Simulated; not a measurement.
# VK2F6, PBE: a self-consistent calculation at fixed positions

Program: an electronic-structure code (development build), plane waves with its own PAW datasets. The cell is a known structure type with other elements put in, at an estimated volume. It was generated, and needn't be a real material.

## Input

Lengths are in Å, energies in eV and positions fractional. Keys for the starting density, mixing and convergence are left out.

```yaml
crystal:
  lattice:
    - [0.0, 4.11331832, 4.11331832]
    - [4.11331832, 0.0, 4.11331832]
    - [4.11331832, 4.11331832, 0.0]
  symmetry: { detect: false, time_reversal: true }
  atoms:
    - { symbol: V, position: [0.0, 0.0, 0.0], spin: 1.0 }
    - { symbol: K, position: [0.25, 0.25, 0.25] }
    - { symbol: K, position: [0.75, 0.75, 0.75] }
    - { symbol: F, position: [0.772733777, 0.227266223, 0.227266223] }
    - { symbol: F, position: [0.227266223, 0.772733777, 0.772733777] }
    - { symbol: F, position: [0.227266223, 0.772733777, 0.227266223] }
    - { symbol: F, position: [0.772733777, 0.227266223, 0.772733777] }
    - { symbol: F, position: [0.227266223, 0.227266223, 0.772733777] }
    - { symbol: F, position: [0.772733777, 0.772733777, 0.227266223] }
kpoints:
  mp_grid: { grid: [4, 4, 4], shift: [0.0, 0.0, 0.0] }
magnetization:
  spin_polarized: true
scf:
  occupations: { method: fermi_dirac, width: 0.0641 }
hamiltonian:
  pseudopotentials: { kind: paw }
  xc: pbe
basis:
  ecutwfc: 420
```

## Result

- Free energy: -10847.9167 eV per cell, -1205.3241 eV per atom (its zero depends on the PAW datasets)
- Energy extrapolated to zero smearing: -10847.8641 eV per cell
- Valence electrons: 73
- k-points at the start of the run: 36
- Spin: collinear
- Total spin moment of the cell: about 1.0 μB

Electrons near each atom are the smooth valence density's integral over a sphere (radii in Å: V 1.40, K 1.40, F 0.96). The spheres may overlap, only waves up to 11 Å⁻¹ are summed, and the values aren't ionic charges. The spin moments are the program's own, from other spheres that don't overlap.

| Atom | Electrons | Spin moment, μB |
|---|---|---|
| V 1 | 13.66 | 0.78 |
| K 2 | 7.81 | 0.00 |
| K 3 | 7.81 | 0.00 |
| F 4 | 6.70 | 0.00 |
| F 5 | 6.70 | 0.00 |
| F 6 | 6.70 | 0.00 |
| F 7 | 6.70 | 0.00 |
| F 8 | 6.70 | 0.00 |
| F 9 | 6.70 | 0.00 |

Long-wave Fourier components of the smooth valence density, as the integral over the cell of the density times exp(-iG·r), in electrons:

| h k l | d, Å | Re | Im |
|---|---|---|---|
| 0 0 1 | 4.750 | 15.7 | 0.00 |
| 0 1 0 | 4.750 | 15.7 | 0.00 |
| 1 0 0 | 4.750 | 15.7 | 0.00 |
| 1 1 1 | 4.750 | 15.7 | 0.00 |
| 0 1 1 | 4.113 | 10.0 | 0.00 |
| 1 0 1 | 4.113 | 10.0 | 0.00 |
| 1 1 0 | 4.113 | 10.0 | 0.00 |
| 0 1 -1 | 2.909 | 7.86 | 0.00 |
| 1 0 -1 | 2.909 | 7.86 | 0.00 |
| 1 1 2 | 2.909 | 7.89 | 0.00 |
| 1 2 1 | 2.909 | 7.89 | 0.00 |
| 1 -1 0 | 2.909 | 7.86 | 0.00 |
| 2 1 1 | 2.909 | 7.89 | 0.00 |
| 0 1 2 | 2.480 | 5.73 | 0.00 |

This state isn't known to be the ground state.
